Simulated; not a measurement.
# La5Se3Al6Ru6IrIn8, a composed functional: a self-consistent calculation at fixed positions

Program: an electronic-structure code (development build), plane waves with its own PAW datasets. The cell is a stack of two films. It was generated, and needn't be a real material.

## Input

Lengths are in Å, energies in eV and positions fractional. Keys for the starting density, mixing and convergence are left out.

```yaml
crystal:
  lattice:
    - [4.574713, 0.001311, 0.010066]
    - [0.001532, 5.323502, -0.000695]
    - [0.057949, -0.003425, 26.293408]
  atoms:
    - { symbol: La, position: [0.181055, 0.913749, 0.048255] }
    - { symbol: La, position: [0.19549, 0.909173, 0.233042] }
    - { symbol: La, position: [0.182062, 0.917305, 0.417244] }
    - { symbol: Se, position: [0.188694, 0.422768, 0.046542] }
    - { symbol: Se, position: [0.200503, 0.42924, 0.231876] }
    - { symbol: Se, position: [0.223615, 0.423628, 0.420621] }
    - { symbol: Al, position: [0.676233, 0.646014, 0.140193] }
    - { symbol: Al, position: [0.681739, 0.672399, 0.326841] }
    - { symbol: Al, position: [0.68372, 0.6844, 0.510791] }
    - { symbol: Al, position: [0.696507, 0.16663, 0.138569] }
    - { symbol: Al, position: [0.689673, 0.158054, 0.325319] }
    - { symbol: Al, position: [0.664798, 0.175598, 0.511473] }
    - { symbol: Ru, position: [0.696986, 0.416697, 0.04259] }
    - { symbol: Ru, position: [0.704996, 0.41723, 0.234479] }
    - { symbol: Ru, position: [0.689719, 0.424853, 0.416897] }
    - { symbol: Ru, position: [0.192623, 0.442825, 0.137057] }
    - { symbol: Ru, position: [0.205722, 0.434173, 0.321597] }
    - { symbol: Ru, position: [0.190426, 0.427148, 0.511622] }
    - { symbol: Ir, position: [0.420235, 0.552734, 0.743382] }
    - { symbol: La, position: [0.431552, 0.557934, 0.87129] }
    - { symbol: La, position: [0.436764, 0.555595, 0.613876] }
    - { symbol: In, position: [0.919023, 0.557395, 0.956926] }
    - { symbol: In, position: [0.435912, 0.047774, 0.953163] }
    - { symbol: In, position: [0.431543, 0.049484, 0.793934] }
    - { symbol: In, position: [0.933291, 0.539392, 0.792177] }
    - { symbol: In, position: [0.442427, 0.067626, 0.698416] }
    - { symbol: In, position: [0.921175, 0.563554, 0.696456] }
    - { symbol: In, position: [0.92875, 0.055802, 0.8736] }
    - { symbol: In, position: [0.924242, 0.026619, 0.615521] }
kpoints:
  mp_grid: { grid: [4, 4, 1], shift: [0.0, 0.0, 0.0] }
magnetization:
  spin_polarized: false
scf:
  occupations: { method: gaussian, width: 0.1206 }
  lower_state_search: "off"
hamiltonian:
  pseudopotentials: { kind: paw }
  xc:
    exchange: { pbe: { weight: 1.0, kappa: 0.942, mu: 0.2756 } }
    correlation: { pbe: { weight: 1.0, beta: 0.0791 } }
basis:
  ecutwfc: 420
```

## Result

- Free energy: -143941.3822 eV per cell, -4963.4959 eV per atom (its zero depends on the PAW datasets)
- Energy extrapolated to zero smearing: -143941.2863 eV per cell
- Valence electrons: 338
- k-points at the start of the run: 10
- Spin: not polarised

Electrons near each atom are the smooth valence density's integral over a sphere (radii in Å: La 1.40, Se 1.40, Al 1.40, Ru 1.40, Ir 1.40, In 1.40). The spheres may overlap, only waves up to 11 Å⁻¹ are summed, and the values aren't ionic charges.

| Atom | Electrons |
|---|---|
| La 1 | 8.42 |
| La 2 | 8.34 |
| La 3 | 8.32 |
| Se 4 | 15.87 |
| Se 5 | 15.95 |
| Se 6 | 15.95 |
| Al 7 | 2.23 |
| Al 8 | 2.20 |
| Al 9 | 2.11 |
| Al 10 | 2.05 |
| Al 11 | 2.10 |
| Al 12 | 2.08 |
| Ru 13 | 15.38 |
| Ru 14 | 15.35 |
| Ru 15 | 15.43 |
| Ru 16 | 15.31 |
| Ru 17 | 15.23 |
| Ru 18 | 15.16 |
| Ir 19 | 16.10 |
| La 20 | 8.31 |
| La 21 | 8.27 |
| In 22 | 11.58 |
| In 23 | 11.51 |
| In 24 | 11.57 |
| In 25 | 11.78 |
| In 26 | 11.56 |
| In 27 | 11.79 |
| In 28 | 11.46 |
| In 29 | 11.40 |

Long-wave Fourier components of the smooth valence density, as its integral over the cell times exp(-iG·r), in electrons:

| h k l | d, Å | Re | Im |
|---|---|---|---|
| 0 0 1 | 26.293 | 12.3 | -3.89 |
| 0 0 2 | 13.147 | -13.8 | 6.91 |
| 0 0 3 | 8.764 | 11.9 | -29.1 |
| 0 0 4 | 6.573 | 29.5 | 15.7 |
| 0 1 0 | 5.324 | -97.6 | -38.3 |
| 0 0 5 | 5.259 | 20.8 | -35.2 |
| 0 1 -1 | 5.218 | 33.1 | -39.6 |
| 0 1 1 | 5.217 | -20.7 | 43.1 |
| 0 1 -2 | 4.935 | 3.06 | -13.1 |
| 0 1 2 | 4.934 | 6.22 | -5.06 |
| 1 0 0 | 4.575 | 8.40 | -49.7 |
| 0 1 -3 | 4.551 | 6.10 | -29.2 |
| 0 1 3 | 4.549 | -0.97 | 36.5 |
| 1 0 1 | 4.510 | -22.6 | -9.89 |

This state isn't known to be the ground state.
